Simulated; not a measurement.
# AuSb2F12, a composed functional: a self-consistent calculation at fixed positions

Program: an electronic-structure code (development build), plane waves with its own PAW datasets. The cell is a known structure type with other elements put in, then strained and with its atoms displaced. It was generated, and needn't be a real material.

## Input

Lengths are in Å, energies in eV and positions fractional. Keys for the starting density, mixing and convergence are left out.

```yaml
crystal:
  lattice:
    - [5.108292, -0.01081, 0.120375]
    - [2.224454, 4.801347, -0.037154]
    - [0.33722, 2.076907, 8.438459]
  atoms:
    - { symbol: Au, position: [0.476762, 0.49722, 0.505347] }
    - { symbol: Sb, position: [0.729691, 0.039744, 0.231946] }
    - { symbol: Sb, position: [0.261107, 0.973368, 0.778248] }
    - { symbol: F, position: [0.334668, 0.226743, 0.236763] }
    - { symbol: F, position: [0.603241, 0.857383, 0.765316] }
    - { symbol: F, position: [0.766524, 0.286497, 0.359535] }
    - { symbol: F, position: [0.215274, 0.792941, 0.648007] }
    - { symbol: F, position: [0.66461, 0.776199, 0.130204] }
    - { symbol: F, position: [0.314583, 0.211554, 0.897369] }
    - { symbol: F, position: [0.788212, 0.232347, 0.067706] }
    - { symbol: F, position: [0.163585, 0.802999, 0.940809] }
    - { symbol: F, position: [0.677185, 0.753512, 0.428941] }
    - { symbol: F, position: [0.316029, 0.243689, 0.567554] }
    - { symbol: F, position: [0.131635, 0.755085, 0.295296] }
    - { symbol: F, position: [0.879248, 0.264888, 0.721502] }
kpoints:
  mp_grid: { grid: [4, 4, 2], shift: [0.5, 0.5, 0.0] }
magnetization:
  spin_polarized: false
scf:
  occupations: { method: fermi_dirac }
  lower_state_search: "off"
hamiltonian:
  pseudopotentials: { kind: paw }
  xc: { exchange: r2scan, correlation: pbesol }
basis:
  ecutwfc: 500
```

## Result

- Free energy: -35921.7467 eV per cell, -2394.7831 eV per atom (its zero depends on the PAW datasets)
- Energy extrapolated to zero smearing: -35921.6934 eV per cell
- Valence electrons: 133
- k-points at the start of the run: 16
- Spin: not polarised

Electrons near each atom are the smooth valence density's integral over a sphere (radii in Å: Au 1.40, Sb 1.40, F 0.96). The spheres may overlap, only waves up to 11 Å⁻¹ are summed, and the values aren't ionic charges.

| Atom | Electrons |
|---|---|
| Au 1 | 18.18 |
| Sb 2 | 14.60 |
| Sb 3 | 16.23 |
| F 4 | 6.80 |
| F 5 | 7.04 |
| F 6 | 6.80 |
| F 7 | 6.94 |
| F 8 | 6.75 |
| F 9 | 6.79 |
| F 10 | 6.95 |
| F 11 | 6.95 |
| F 12 | 6.79 |
| F 13 | 6.89 |
| F 14 | 6.74 |
| F 15 | 6.78 |

Long-wave Fourier components of the smooth valence density, as its integral over the cell times exp(-iG·r), in electrons:

| h k l | d, Å | Re | Im |
|---|---|---|---|
| 0 0 1 | 8.465 | -13.5 | -0.56 |
| 0 1 0 | 4.688 | 17.3 | -2.81 |
| 1 0 0 | 4.638 | -20.7 | -3.90 |
| 0 1 1 | 4.550 | 18.6 | 4.07 |
| 1 1 0 | 4.314 | 14.2 | -1.17 |
| 0 0 2 | 4.233 | -14.3 | 1.31 |
| 1 1 1 | 4.136 | 15.1 | -1.74 |
| 1 0 -1 | 4.134 | -14.2 | 0.35 |
| 1 0 1 | 4.004 | 43.3 | 2.16 |
| 0 1 -1 | 3.763 | 24.4 | -5.63 |
| 1 1 -1 | 3.606 | -35.7 | -1.47 |
| 0 1 2 | 3.557 | -36.1 | 1.25 |
| 1 1 2 | 3.313 | 14.3 | 2.50 |
| 1 0 -2 | 3.187 | -17.0 | -4.24 |

This state isn't known to be the ground state.
